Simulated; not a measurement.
# CsCl, a composed functional: a self-consistent calculation at fixed positions

Program: an electronic-structure code (development build), plane waves with its own PAW datasets. The cell is a known structure type with other elements put in, at an estimated volume. It was generated, and needn't be a real material.

## Input

Lengths are in Å, energies in eV and positions fractional. Keys for the starting density, mixing and convergence are left out.

```yaml
crystal:
  lattice:
    - [0.0, 3.446254, 3.446254]
    - [3.446254, 0.0, 3.446254]
    - [3.446254, 3.446254, 0.0]
  atoms:
    - { symbol: Cs, position: [0.0, 0.0, 0.0] }
    - { symbol: Cl, position: [0.5, 0.5, 0.5] }
kpoints:
  mp_grid: { grid: [5, 5, 5], shift: [0.0, 0.0, 0.0] }
magnetization:
  spin_polarized: false
scf:
  occupations: { method: cold, width: 0.1905 }
  lower_state_search: "off"
hamiltonian:
  pseudopotentials: { kind: paw }
  xc: { exchange: slater, correlation: pbe }
basis:
  ecutwfc: 420
```

## Result

- Free energy: -6471.1946 eV per cell, -3235.5973 eV per atom (its zero depends on the PAW datasets)
- Energy extrapolated to zero smearing: -6471.1946 eV per cell
- Valence electrons: 16
- k-points at the start of the run: 10
- Spin: not polarised

Electrons near each atom are the smooth valence density's integral over a sphere (radii in Å: Cs 1.40, Cl 1.28). The spheres may overlap, only waves up to 11 Å⁻¹ are summed, and the values aren't ionic charges.

| Atom | Electrons |
|---|---|
| Cs 1 | 6.66 |
| Cl 2 | 6.14 |

Long-wave Fourier components of the smooth valence density, as its integral over the cell times exp(-iG·r), in electrons:

| h k l | d, Å | Re | Im |
|---|---|---|---|
| 0 0 1 | 3.979 | -0.20 | 0.00 |
| 0 1 0 | 3.979 | -0.20 | 0.00 |
| 1 0 0 | 3.979 | -0.20 | 0.00 |
| 1 1 1 | 3.979 | -0.20 | 0.00 |
| 0 1 1 | 3.446 | 8.06 | 0.00 |
| 1 0 1 | 3.446 | 8.06 | 0.00 |
| 1 1 0 | 3.446 | 8.06 | 0.00 |
| 0 1 -1 | 2.437 | 4.05 | 0.00 |
| 1 0 -1 | 2.437 | 4.05 | 0.00 |
| 1 1 2 | 2.437 | 4.05 | 0.00 |
| 1 2 1 | 2.437 | 4.05 | 0.00 |
| 1 -1 0 | 2.437 | 4.05 | 0.00 |
| 2 1 1 | 2.437 | 4.05 | 0.00 |
| 0 1 2 | 2.078 | -0.70 | 0.00 |

This state isn't known to be the ground state.
